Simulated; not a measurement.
# Ba2O2, r2SCAN: a self-consistent calculation at fixed positions

Program: an electronic-structure code (development build), plane waves with its own PAW datasets. The cell is strained, with displaced atoms. It was generated, and needn't be a real material.

## Input

Lengths are in Å, energies in eV and positions fractional. Keys for the starting density, mixing and convergence are left out.

```yaml
crystal:
  lattice:
    - [-2.748675, 5.526311, 2.760371]
    - [2.756989, 0.015359, 2.737967]
    - [2.779923, 2.782567, -0.007574]
  atoms:
    - { symbol: Ba, position: [0.021331, 0.030584, 0.918056] }
    - { symbol: Ba, position: [0.472231, 0.401857, 0.08747] }
    - { symbol: O, position: [0.252313, 0.861311, 0.39808] }
    - { symbol: O, position: [0.756585, 0.208935, 0.522007] }
kpoints:
  mp_grid: { grid: [3, 5, 6], shift: [0.0, 0.5, 0.5] }
magnetization:
  spin_polarized: false
scf:
  occupations: { method: fermi_dirac }
  lower_state_search: "off"
hamiltonian:
  pseudopotentials: { kind: paw }
  xc: r2scan
basis:
  ecutwfc: 500
```

## Result

- Free energy: -13070.7163 eV per cell, -3267.6791 eV per atom (its zero depends on the PAW datasets)
- Energy extrapolated to zero smearing: -13070.7163 eV per cell
- Valence electrons: 32
- k-points at the start of the run: 45
- Spin: not polarised

Electrons near each atom are the smooth valence density's integral over a sphere (radii in Å: Ba 1.40, O 0.95). The spheres may overlap, only waves up to 11 Å⁻¹ are summed, and the values aren't ionic charges.

| Atom | Electrons |
|---|---|
| Ba 1 | 7.44 |
| Ba 2 | 7.59 |
| O 3 | 5.76 |
| O 4 | 5.57 |

Long-wave Fourier components of the smooth valence density, as the integral over the cell of the density times exp(-iG·r), in electrons:

| h k l | d, Å | Re | Im |
|---|---|---|---|
| 1 0 0 | 6.372 | 0.18 | -2.22 |
| 1 0 1 | 3.346 | -3.88 | 2.20 |
| 0 1 1 | 3.337 | -1.12 | 1.04 |
| 0 1 0 | 3.308 | 5.11 | -4.11 |
| 0 0 1 | 3.204 | -1.98 | -2.35 |
| 1 1 1 | 3.192 | -2.07 | 1.57 |
| 2 0 0 | 3.186 | -2.32 | 0.80 |
| 1 -1 0 | 3.169 | -1.02 | -3.02 |
| 2 0 1 | 2.769 | 13.7 | 1.69 |
| 1 -1 -1 | 2.766 | 14.3 | -1.47 |
| 1 1 0 | 2.747 | 12.4 | -0.87 |
| 1 0 -1 | 2.542 | 2.92 | -3.80 |
| 2 1 1 | 2.534 | 0.70 | -0.81 |
| 2 -1 0 | 2.524 | -3.76 | -0.20 |

This state isn't known to be the ground state.
